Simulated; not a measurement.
# Sn2P2O6H2, RPBE: a self-consistent calculation at fixed positions

Program: an electronic-structure code (development build), plane waves with its own PAW datasets. The cell is strained, with displaced atoms. It was generated, and needn't be a real material.

## Input

Lengths are in Å, energies in eV and positions fractional. Keys for the starting density, mixing and convergence are left out.

```yaml
crystal:
  lattice:
    - [4.661791, 0.031615, 4.000075]
    - [3.393111, -6.168607, 0.11311]
    - [2.277215, 0.055943, -3.854292]
  atoms:
    - { symbol: Sn, position: [0.756204, 0.271276, 0.839294] }
    - { symbol: Sn, position: [0.02896, 0.735558, 0.612447] }
    - { symbol: P, position: [0.374899, 0.260401, 0.275784] }
    - { symbol: P, position: [0.636914, 0.715657, 0.046738] }
    - { symbol: O, position: [0.600418, 0.164414, 0.169672] }
    - { symbol: O, position: [0.747693, 0.855208, 0.824007] }
    - { symbol: O, position: [0.137199, 0.442528, 0.96549] }
    - { symbol: O, position: [0.586551, 0.555526, 0.908551] }
    - { symbol: O, position: [0.402007, 0.391999, 0.476552] }
    - { symbol: O, position: [0.794825, 0.621357, 0.365955] }
    - { symbol: H, position: [0.271062, 0.14491, 0.380723] }
    - { symbol: H, position: [0.412105, 0.856028, 0.020362] }
kpoints:
  mp_grid: { grid: [4, 3, 4], shift: [0.5, 0.0, 0.0] }
magnetization:
  spin_polarized: false
scf:
  occupations: { method: fermi_dirac }
  lower_state_search: "off"
hamiltonian:
  pseudopotentials: { kind: paw }
  xc: rpbe
basis:
  ecutwfc: 420
```

## Result

- Free energy: -17031.5735 eV per cell, -1419.2978 eV per atom (its zero depends on the PAW datasets)
- Energy extrapolated to zero smearing: -17031.5735 eV per cell
- Valence electrons: 76
- k-points at the start of the run: 24
- Spin: not polarised

Electrons near each atom are the smooth valence density's integral over a sphere (radii in Å: Sn 1.40, P 1.39, O 0.95, H 0.66). The spheres may overlap, only waves up to 11 Å⁻¹ are summed, and the values aren't ionic charges.

| Atom | Electrons |
|---|---|
| Sn 1 | 12.34 |
| Sn 2 | 12.24 |
| P 3 | 8.80 |
| P 4 | 9.08 |
| O 5 | 5.97 |
| O 6 | 5.82 |
| O 7 | 5.80 |
| O 8 | 6.00 |
| O 9 | 5.99 |
| O 10 | 6.04 |
| H 11 | 0.89 |
| H 12 | 0.85 |

Long-wave Fourier components of the smooth valence density, as its integral over the cell times exp(-iG·r), in electrons:

| h k l | d, Å | Re | Im |
|---|---|---|---|
| 0 1 0 | 6.210 | -15.3 | -0.11 |
| 1 0 0 | 5.469 | -2.46 | 17.7 |
| 1 1 0 | 5.406 | -1.48 | 17.6 |
| 0 0 1 | 4.188 | 5.73 | 10.5 |
| 0 1 1 | 4.119 | -6.17 | -10.3 |
| 1 0 -1 | 3.901 | -0.01 | 0.24 |
| 1 -1 0 | 3.440 | 1.35 | -9.70 |
| 1 2 0 | 3.393 | 1.25 | -8.99 |
| 1 1 -1 | 3.324 | 3.35 | -19.7 |
| 1 1 1 | 3.298 | 0.07 | -0.15 |
| 1 -1 -1 | 3.283 | -3.47 | 18.9 |
| 0 2 0 | 3.105 | -15.0 | 0.69 |
| 0 1 -1 | 3.058 | 5.03 | -6.43 |
| 2 1 0 | 3.024 | 2.26 | 10.3 |

This state isn't known to be the ground state.
